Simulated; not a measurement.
# CoZn3F12K4, r2SCAN: a self-consistent calculation at fixed positions

Program: an electronic-structure code (development build), plane waves with its own PAW datasets. The cell is a crystal's, with a point defect. It was generated, and needn't be a real material.

## Input

Lengths are in Å, energies in eV and positions fractional. Keys for the starting density, mixing and convergence are left out.

```yaml
crystal:
  lattice:
    - [4.03121701, 4.03121701, 0.0]
    - [-4.03121701, 4.03121701, 0.0]
    - [0.0, 0.0, 8.06243402]
  atoms:
    - { symbol: Co, position: [0.0, 0.0, 0.0], spin: 5.0 }
    - { symbol: Zn, position: [0.0, 0.0, 0.5] }
    - { symbol: Zn, position: [0.5, 0.5, 0.0] }
    - { symbol: Zn, position: [0.5, 0.5, 0.5] }
    - { symbol: F, position: [0.25, 0.75, 0.0] }
    - { symbol: F, position: [0.25, 0.75, 0.5] }
    - { symbol: F, position: [0.75, 0.25, 0.0] }
    - { symbol: F, position: [0.75, 0.25, 0.5] }
    - { symbol: F, position: [0.25, 0.25, 0.0] }
    - { symbol: F, position: [0.25, 0.25, 0.5] }
    - { symbol: F, position: [0.75, 0.75, 0.0] }
    - { symbol: F, position: [0.75, 0.75, 0.5] }
    - { symbol: F, position: [0.0, 0.0, 0.25] }
    - { symbol: F, position: [0.0, 0.0, 0.75] }
    - { symbol: F, position: [0.5, 0.5, 0.25] }
    - { symbol: F, position: [0.5, 0.5, 0.75] }
    - { symbol: K, position: [0.5, 0.0, 0.25] }
    - { symbol: K, position: [0.5, 0.0, 0.75] }
    - { symbol: K, position: [0.0, 0.5, 0.25] }
    - { symbol: K, position: [0.0, 0.5, 0.75] }
kpoints:
  mp_grid: { grid: [3, 3, 3], shift: [0.5, 0.5, 0.0] }
magnetization:
  spin_polarized: true
scf:
  occupations: { method: gaussian, width: 0.0734 }
hamiltonian:
  pseudopotentials: { kind: paw }
  xc: r2scan
basis:
  ecutwfc: 500
total_charge: 2
```

## Result

- Free energy: -31024.9044 eV per cell, -1551.2452 eV per atom (its zero depends on the PAW datasets)
- Energy extrapolated to zero smearing: -31024.8995 eV per cell
- Valence electrons: 171
- k-points at the start of the run: 14 (the crystal's symmetry wasn't imposed)
- Spin: collinear
- Total spin moment of the cell: about 3.1 μB

Electrons near each atom are the smooth valence density's integral over a sphere (radii in Å: Co 1.39, Zn 1.40, F 0.96, K 1.40). The spheres may overlap, only waves up to 11 Å⁻¹ are summed, and the values aren't ionic charges. The spin moments are the program's own, from other spheres that don't overlap.

| Atom | Electrons | Spin moment, μB |
|---|---|---|
| Co 1 | 16.17 | 3.13 |
| Zn 2 | 11.46 | -0.10 |
| Zn 3 | 11.47 | -0.04 |
| Zn 4 | 11.45 | -0.15 |
| F 5 | 6.72 | 0.09 |
| F 6 | 6.71 | -0.09 |
| F 7 | 6.72 | 0.09 |
| F 8 | 6.71 | -0.09 |
| F 9 | 6.72 | 0.11 |
| F 10 | 6.72 | -0.09 |
| F 11 | 6.72 | 0.11 |
| F 12 | 6.72 | -0.09 |
| F 13 | 6.72 | 0.11 |
| F 14 | 6.72 | 0.11 |
| F 15 | 6.72 | -0.07 |
| F 16 | 6.72 | -0.07 |
| K 17 | 7.77 | 0.00 |
| K 18 | 7.77 | 0.00 |
| K 19 | 7.77 | 0.00 |
| K 20 | 7.77 | 0.00 |

Long-wave Fourier components of the smooth valence density, as its integral over the cell times exp(-iG·r), in electrons:

| h k l | d, Å | Re | Im |
|---|---|---|---|
| 0 0 1 | 8.062 | 4.70 | 0.00 |
| 0 1 0 | 5.701 | 4.51 | 0.00 |
| 1 0 0 | 5.701 | 4.51 | 0.00 |
| 0 1 1 | 4.655 | 4.38 | 0.00 |
| 0 1 -1 | 4.655 | 4.40 | 0.00 |
| 1 0 1 | 4.655 | 4.38 | 0.00 |
| 1 0 -1 | 4.655 | 4.40 | 0.00 |
| 0 0 2 | 4.031 | 41.4 | 0.00 |
| 1 1 0 | 4.031 | 41.4 | 0.00 |
| 1 -1 0 | 4.031 | 41.3 | 0.00 |
| 1 1 1 | 3.606 | 4.15 | 0.00 |
| 1 1 -1 | 3.606 | 4.21 | 0.00 |
| 1 -1 1 | 3.606 | 4.14 | 0.00 |
| 1 -1 -1 | 3.606 | 4.14 | 0.00 |

This state isn't known to be the ground state.
